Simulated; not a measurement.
# C4SiOH7F3, r2SCAN: a self-consistent calculation at fixed positions

Program: an electronic-structure code (development build), plane waves with its own PAW datasets. The system is an isolated atom, molecule or cluster in a periodic box.

## Input

Lengths are in Å, energies in eV and positions fractional. Keys for the starting density, mixing and convergence are left out.

```yaml
crystal:
  lattice:
    - [14.639372, 0.0, 0.0]
    - [0.0, 13.641196, 0.0]
    - [0.0, 0.0, 14.918341]
  atoms:
    - { symbol: C, position: [0.45929844, 0.550151505, 0.465628798] }
    - { symbol: C, position: [0.411609708, 0.4594638, 0.50261401] }
    - { symbol: Si, position: [0.419175668, 0.462399867, 0.629222537] }
    - { symbol: C, position: [0.474814975, 0.558849846, 0.37667683] }
    - { symbol: O, position: [0.528524394, 0.507740623, 0.663024042] }
    - { symbol: C, position: [0.594174473, 0.44034437, 0.634195659] }
    - { symbol: H, position: [0.482183086, 0.611295626, 0.508245741] }
    - { symbol: H, position: [0.341736298, 0.461884309, 0.482918842] }
    - { symbol: F, position: [0.452338217, 0.381004827, 0.473883445] }
    - { symbol: H, position: [0.348975545, 0.525172563, 0.662171665] }
    - { symbol: H, position: [0.40748345, 0.366742389, 0.661615679] }
    - { symbol: F, position: [0.518845805, 0.633257611, 0.344975644] }
    - { symbol: H, position: [0.455854338, 0.498316038, 0.335345915] }
    - { symbol: H, position: [0.576072677, 0.367371594, 0.650084035] }
    - { symbol: H, position: [0.658263702, 0.458552514, 0.664654085] }
    - { symbol: F, position: [0.605944135, 0.44599098, 0.543926234] }
kpoints:
  mp_grid: { grid: [1, 1, 1], shift: [0.0, 0.0, 0.0] }
magnetization:
  spin_polarized: false
scf:
  occupations: { method: fixed }
  lower_state_search: "off"
hamiltonian:
  pseudopotentials: { kind: paw }
  xc: r2scan
basis:
  ecutwfc: 500
```

## Result

- Free energy: -4751.9743 eV per cell, -296.9984 eV per atom (its zero depends on the PAW datasets)
- Valence electrons: 54
- k-points at the start of the run: 1
- Spin: not polarised

Electrons near each atom are the smooth valence density's integral over a sphere (radii in Å: C 1.06, Si 1.40, O 0.95, H 0.66, F 0.96). The spheres may overlap, only waves up to 11 Å⁻¹ are summed, and the values aren't ionic charges.

| Atom | Electrons |
|---|---|
| C 1 | 4.62 |
| C 2 | 5.14 |
| Si 3 | 4.52 |
| C 4 | 5.14 |
| O 5 | 5.91 |
| C 6 | 5.19 |
| H 7 | 0.85 |
| H 8 | 0.92 |
| F 9 | 6.95 |
| H 10 | 0.77 |
| H 11 | 0.79 |
| F 12 | 6.92 |
| H 13 | 0.90 |
| H 14 | 0.95 |
| H 15 | 0.93 |
| F 16 | 6.88 |

Long-wave Fourier components of the smooth valence density, as its integral over the cell times exp(-iG·r), in electrons:

| h k l | d, Å | Re | Im |
|---|---|---|---|
| 0 0 1 | 14.918 | -40.8 | 4.57 |
| 1 0 0 | 14.639 | -47.5 | -0.38 |
| 0 1 0 | 13.641 | -46.3 | -3.31 |
| 1 0 1 | 10.449 | 32.9 | -1.36 |
| 1 0 -1 | 10.449 | 38.5 | 3.49 |
| 0 1 1 | 10.067 | 42.9 | -1.30 |
| 0 1 -1 | 10.067 | 27.2 | 10.4 |
| 1 1 0 | 9.980 | 40.4 | 1.95 |
| 1 -1 0 | 9.980 | 40.6 | -1.73 |
| 1 1 1 | 8.295 | -34.7 | 1.18 |
| 1 1 -1 | 8.295 | -26.0 | -9.19 |
| 1 -1 1 | 8.295 | -20.7 | 5.18 |
| 1 -1 -1 | 8.295 | -40.5 | 0.07 |
| 0 0 2 | 7.459 | 13.3 | -4.24 |

This state isn't known to be the ground state.
